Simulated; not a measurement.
# La2Si4Al2Be, a composed functional: a self-consistent calculation at fixed positions

Program: an electronic-structure code (development build), plane waves with its own PAW datasets. The cell is a crystal's, with a point defect. It was generated, and needn't be a real material.

## Input

Lengths are in Å, energies in eV and positions fractional. Keys for the starting density, mixing and convergence are left out.

```yaml
crystal:
  lattice:
    - [2.077215, 3.618175, 0.063949]
    - [-2.214727, 3.697568, 0.039243]
    - [0.067339, 0.162391, 11.770716]
  atoms:
    - { symbol: La, position: [0.998848, 0.995525, 0.186778] }
    - { symbol: La, position: [0.006618, 0.989456, 0.811126] }
    - { symbol: Si, position: [0.32688, 0.335045, 0.993722] }
    - { symbol: Si, position: [0.668596, 0.667636, 0.006934] }
    - { symbol: Si, position: [0.336306, 0.332993, 0.359085] }
    - { symbol: Si, position: [0.666916, 0.663439, 0.640715] }
    - { symbol: Al, position: [0.332705, 0.329932, 0.584335] }
    - { symbol: Al, position: [0.662496, 0.662771, 0.420779] }
    - { symbol: Be, position: [0.967512, 0.096469, 0.533474] }
kpoints:
  mp_grid: { grid: [5, 5, 2], shift: [0.0, 0.0, 0.5] }
magnetization:
  spin_polarized: false
scf:
  occupations: { method: fermi_dirac }
  lower_state_search: "off"
hamiltonian:
  pseudopotentials: { kind: paw }
  xc: { exchange: r2scan, correlation: pbe }
basis:
  ecutwfc: 500
```

## Result

- Free energy: -16261.3094 eV per cell, -1806.8122 eV per atom (its zero depends on the PAW datasets)
- Energy extrapolated to zero smearing: -16261.2413 eV per cell
- Valence electrons: 46
- k-points at the start of the run: 25
- Spin: not polarised

Electrons near each atom are the smooth valence density's integral over a sphere (radii in Å: La 1.40, Si 1.40, Al 1.40, Be 1.31). The spheres may overlap, only waves up to 11 Å⁻¹ are summed, and the values aren't ionic charges.

| Atom | Electrons |
|---|---|
| La 1 | 8.17 |
| La 2 | 8.18 |
| Si 3 | 3.39 |
| Si 4 | 3.39 |
| Si 5 | 3.39 |
| Si 6 | 3.47 |
| Al 7 | 2.29 |
| Al 8 | 2.14 |
| Be 9 | 1.80 |

Long-wave Fourier components of the smooth valence density, as its integral over the cell times exp(-iG·r), in electrons:

| h k l | d, Å | Re | Im |
|---|---|---|---|
| 0 0 1 | 11.767 | 3.94 | 0.50 |
| 0 0 2 | 5.883 | -3.52 | -0.85 |
| 0 0 3 | 3.922 | -4.30 | 0.35 |
| 0 1 0 | 3.762 | 6.94 | -0.06 |
| 1 1 0 | 3.655 | 6.91 | -0.05 |
| 1 0 0 | 3.640 | 6.97 | -0.04 |
| 0 1 1 | 3.587 | 2.06 | 0.89 |
| 0 1 -1 | 3.579 | 4.88 | 0.56 |
| 1 1 1 | 3.519 | 4.61 | 0.63 |
| 1 0 1 | 3.502 | 2.23 | -0.03 |
| 1 1 -1 | 3.463 | 1.68 | 0.28 |
| 1 0 -1 | 3.454 | 4.31 | -0.48 |
| 0 1 2 | 3.175 | -5.81 | -0.94 |
| 0 1 -2 | 3.164 | -8.07 | -0.32 |

This state isn't known to be the ground state.
